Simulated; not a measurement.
# F6MnPt, PBE +U with spin-orbit coupling: a self-consistent calculation at fixed positions

Program: an electronic-structure code (development build), plane waves with its own PAW datasets. The cell is a known structure type with other elements put in, at an estimated volume. It was generated, and needn't be a real material.

## Input

Lengths are in Å, energies in eV and positions fractional. Keys for the starting density, mixing and convergence are left out.

```yaml
crystal:
  lattice:
    - [4.943905, 0.0, 0.0]
    - [-2.471953, 1.427183, 4.708524]
    - [2.471953, -4.281549, 0.0]
  atoms:
    - { symbol: F, position: [0.248, 0.787, 0.915] }
    - { symbol: F, position: [0.915, 0.787, 0.624] }
    - { symbol: F, position: [0.624, 0.787, 0.248] }
    - { symbol: F, position: [0.752, 0.213, 0.085] }
    - { symbol: F, position: [0.085, 0.213, 0.376] }
    - { symbol: F, position: [0.376, 0.213, 0.752] }
    - { symbol: Mn, position: [0.5, 0.5, 0.5], spin: 4.5, spin_axis: [0.5, -0.86603, 0.0] }
    - { symbol: Pt, position: [0.0, 0.0, 0.0] }
kpoints:
  mp_grid: { grid: [5, 4, 5], shift: [0.0, 0.0, 0.0] }
magnetization:
  noncollinear: true
  spin_orbit: true
scf:
  occupations: { method: fermi_dirac }
hamiltonian:
  pseudopotentials: { kind: paw_fr }
  xc: pbe
  hubbard:
    sites: [{ species: Mn, l: d, u_eff: 1.55 }]
    projectors: all-electron-ortho-atomic
basis:
  ecutwfc: 420
```

## Result

- Free energy: -21302.7848 eV per cell, -2662.8481 eV per atom (its zero depends on the PAW datasets)
- Energy extrapolated to zero smearing: -21302.7848 eV per cell
- Valence electrons: 75
- k-points at the start of the run: 51
- Spin: spinor wavefunctions
- Total spin moment of the cell: about (2.5, -4.3, 0.0) μB

Electrons near each atom are the smooth valence density's integral over a sphere (radii in Å: F 0.96, Mn 1.40, Pt 1.40). The spheres may overlap, only waves up to 11 Å⁻¹ are summed, and the values aren't ionic charges. The spin moments are the program's own, under a smooth weight round each atom that overlaps its neighbours', so an atom can show some of a neighbour's spin and they needn't add up to the total.

| Atom | Electrons | Spin moment (x, y, z), μB |
|---|---|---|
| F 1 | 6.81 | 0.07, -0.12, 0.00 |
| F 2 | 6.81 | 0.07, -0.12, 0.00 |
| F 3 | 6.81 | 0.07, -0.12, 0.00 |
| F 4 | 6.81 | 0.07, -0.12, 0.00 |
| F 5 | 6.81 | 0.07, -0.12, 0.00 |
| F 6 | 6.81 | 0.07, -0.12, 0.00 |
| Mn 7 | 13.96 | 2.15, -3.73, 0.00 |
| Pt 8 | 18.66 | 0.02, -0.05, 0.00 |

Eigenvalues of the Hubbard occupation matrices (spin and orbital together):

- Mn 7 3d: 0.02 0.02 0.03 0.08 0.08 0.98 0.98 1.00 1.00 1.00

Long-wave Fourier components of the smooth valence density, as its integral over the cell times exp(-iG·r), in electrons:

| h k l | d, Å | Re | Im |
|---|---|---|---|
| 0 1 0 | 4.708 | 10.5 | 0.00 |
| 0 0 1 | 4.098 | 3.28 | 0.00 |
| 1 -1 1 | 4.098 | 3.28 | 0.00 |
| 1 0 0 | 4.098 | 3.28 | 0.00 |
| 0 1 -1 | 3.661 | 26.4 | 0.00 |
| 1 0 1 | 3.661 | 26.4 | 0.00 |
| 1 -1 0 | 3.661 | 26.4 | 0.00 |
| 0 1 1 | 2.724 | 17.6 | 0.00 |
| 1 -2 1 | 2.724 | 17.6 | 0.00 |
| 1 1 0 | 2.724 | 17.6 | 0.00 |
| 1 -1 2 | 2.472 | 3.75 | 0.00 |
| 1 0 -1 | 2.472 | 3.75 | 0.00 |
| 2 -1 1 | 2.472 | 3.75 | 0.00 |
| 0 2 -1 | 2.358 | -1.13 | 0.00 |

This state isn't known to be the ground state.
